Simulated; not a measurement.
# Co2O4, r2SCAN +U: a self-consistent calculation at fixed positions

Program: an electronic-structure code (development build), plane waves with its own PAW datasets. The cell is a known structure type with other elements put in, at an estimated volume. It was generated, and needn't be a real material.

## Input

Lengths are in Å, energies in eV and positions fractional. Keys for the starting density, mixing and convergence are left out.

```yaml
crystal:
  lattice:
    - [4.55301955, 0.0, 0.0]
    - [0.0, 4.55301955, 0.0]
    - [0.0, 0.0, 2.99293504]
  atoms:
    - { symbol: Co, position: [0.0, 0.0, 0.0], spin: 5.0 }
    - { symbol: Co, position: [0.5, 0.5, 0.5], spin: 5.0 }
    - { symbol: O, position: [0.304, 0.304, 0.0] }
    - { symbol: O, position: [0.696, 0.696, 0.0] }
    - { symbol: O, position: [0.804, 0.196, 0.5] }
    - { symbol: O, position: [0.196, 0.804, 0.5] }
kpoints:
  mp_grid: { grid: [4, 4, 6], shift: [0.0, 0.0, 0.0] }
magnetization:
  spin_polarized: true
scf:
  occupations: { method: fermi_dirac }
hamiltonian:
  pseudopotentials: { kind: paw }
  xc: r2scan
  hubbard:
    projectors: all-electron-ortho-atomic
    sites: [{ species: Co, l: d, u_eff: 2.36 }]
basis:
  ecutwfc: 500
```

## Result

- Free energy: -12529.4479 eV per cell, -2088.2413 eV per atom (its zero depends on the PAW datasets)
- Energy extrapolated to zero smearing: -12529.4082 eV per cell
- Valence electrons: 58
- k-points at the start of the run: 52 (the crystal's symmetry wasn't imposed)
- Spin: collinear
- Total spin moment of the cell: about 4.7 μB

Electrons near each atom are the smooth valence density's integral over a sphere (radii in Å: Co 1.39, O 0.95). The spheres may overlap, only waves up to 11 Å⁻¹ are summed, and the values aren't ionic charges. The spin moments are the program's own, from other spheres that don't overlap.

| Atom | Electrons | Spin moment, μB |
|---|---|---|
| Co 1 | 17.13 | 2.54 |
| Co 2 | 17.21 | 1.67 |
| O 3 | 5.58 | 0.07 |
| O 4 | 5.58 | 0.07 |
| O 5 | 5.59 | 0.03 |
| O 6 | 5.59 | 0.03 |

Long-wave Fourier components of the smooth valence density, as the integral over the cell of the density times exp(-iG·r), in electrons:

| h k l | d, Å | Re | Im |
|---|---|---|---|
| 0 1 0 | 4.553 | -0.05 | 0.00 |
| 1 0 0 | 4.553 | -0.05 | 0.00 |
| 1 1 0 | 3.220 | 27.4 | 0.00 |
| 1 -1 0 | 3.220 | 27.3 | 0.00 |
| 0 0 1 | 2.993 | -0.04 | 0.00 |
| 0 1 1 | 2.501 | 17.1 | 0.00 |
| 0 1 -1 | 2.501 | 17.1 | 0.00 |
| 1 0 1 | 2.501 | 17.1 | 0.00 |
| 1 0 -1 | 2.501 | 17.1 | 0.00 |
| 0 2 0 | 2.276 | 10.2 | 0.00 |
| 2 0 0 | 2.276 | 10.2 | 0.00 |
| 1 1 1 | 2.192 | -11.9 | 0.00 |
| 1 1 -1 | 2.192 | -11.9 | 0.00 |
| 1 -1 1 | 2.192 | 11.8 | 0.00 |

This state isn't known to be the ground state.
